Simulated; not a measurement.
# TiPbO3, PBEsol with spin-orbit coupling: a self-consistent calculation at fixed positions

Program: an electronic-structure code (development build), plane waves with its own PAW datasets. The cell matches entry 1525905 of the Crystallography Open Database, at 1.038 times its volume per atom.

## Input

Lengths are in Å, energies in eV and positions fractional. Keys for the starting density, mixing and convergence are left out.

```yaml
crystal:
  lattice:
    - [3.94880878, 0.0, 0.0]
    - [0.0, 3.94880878, 0.0]
    - [0.0, 0.0, 4.2026278]
  atoms:
    - { symbol: Ti, position: [0.0, 0.0, 0.0337], spin: 1, spin_axis: [0.0, 0.0, 1.0] }
    - { symbol: Pb, position: [0.5, 0.5, 0.5] }
    - { symbol: O, position: [0.0, 0.0, 0.6088] }
    - { symbol: O, position: [0.5, 0.0, 0.1123] }
    - { symbol: O, position: [0.0, 0.5, 0.1123] }
kpoints:
  mp_grid: { grid: [5, 5, 4], shift: [0.5, 0.5, 0.5] }
magnetization:
  noncollinear: true
  spin_orbit: true
scf:
  occupations: { method: cold, width: 0.0318 }
hamiltonian:
  pseudopotentials: { kind: paw_fr }
  xc: pbesol
basis:
  ecutwfc: 420
```

## Result

- Free energy: -15953.0647 eV per cell, -3190.6129 eV per atom (its zero depends on the PAW datasets)
- Energy extrapolated to zero smearing: -15953.0647 eV per cell
- Valence electrons: 44
- k-points at the start of the run: 14
- Spin: spinor wavefunctions, with every site's spin moment under 0.01 μB

Electrons near each atom are the smooth valence density's integral over a sphere (radii in Å: Ti 1.40, Pb 1.40, O 0.95). The spheres may overlap, only waves up to 11 Å⁻¹ are summed, and the values aren't ionic charges.

| Atom | Electrons |
|---|---|
| Ti 1 | 11.86 |
| Pb 2 | 11.81 |
| O 3 | 5.64 |
| O 4 | 5.65 |
| O 5 | 5.65 |

Long-wave Fourier components of the smooth valence density, as its integral over the cell times exp(-iG·r), in electrons:

| h k l | d, Å | Re | Im |
|---|---|---|---|
| 0 0 1 | 4.203 | 2.84 | -5.28 |
| 0 1 0 | 3.949 | 4.32 | 0.00 |
| 1 0 0 | 3.949 | 4.32 | 0.00 |
| 0 1 1 | 2.878 | 10.5 | 1.29 |
| 0 1 -1 | 2.878 | 10.5 | -1.29 |
| 1 0 1 | 2.878 | 10.5 | 1.29 |
| 1 0 -1 | 2.878 | 10.5 | -1.29 |
| 1 1 0 | 2.792 | 9.36 | 0.00 |
| 1 -1 0 | 2.792 | 9.36 | 0.00 |
| 1 1 1 | 2.326 | -8.20 | 5.85 |
| 1 1 -1 | 2.326 | -8.20 | -5.85 |
| 1 -1 1 | 2.326 | -8.20 | 5.85 |
| 1 -1 -1 | 2.326 | -8.20 | -5.85 |
| 0 0 2 | 2.101 | 10.9 | -11.6 |

This state isn't known to be the ground state.
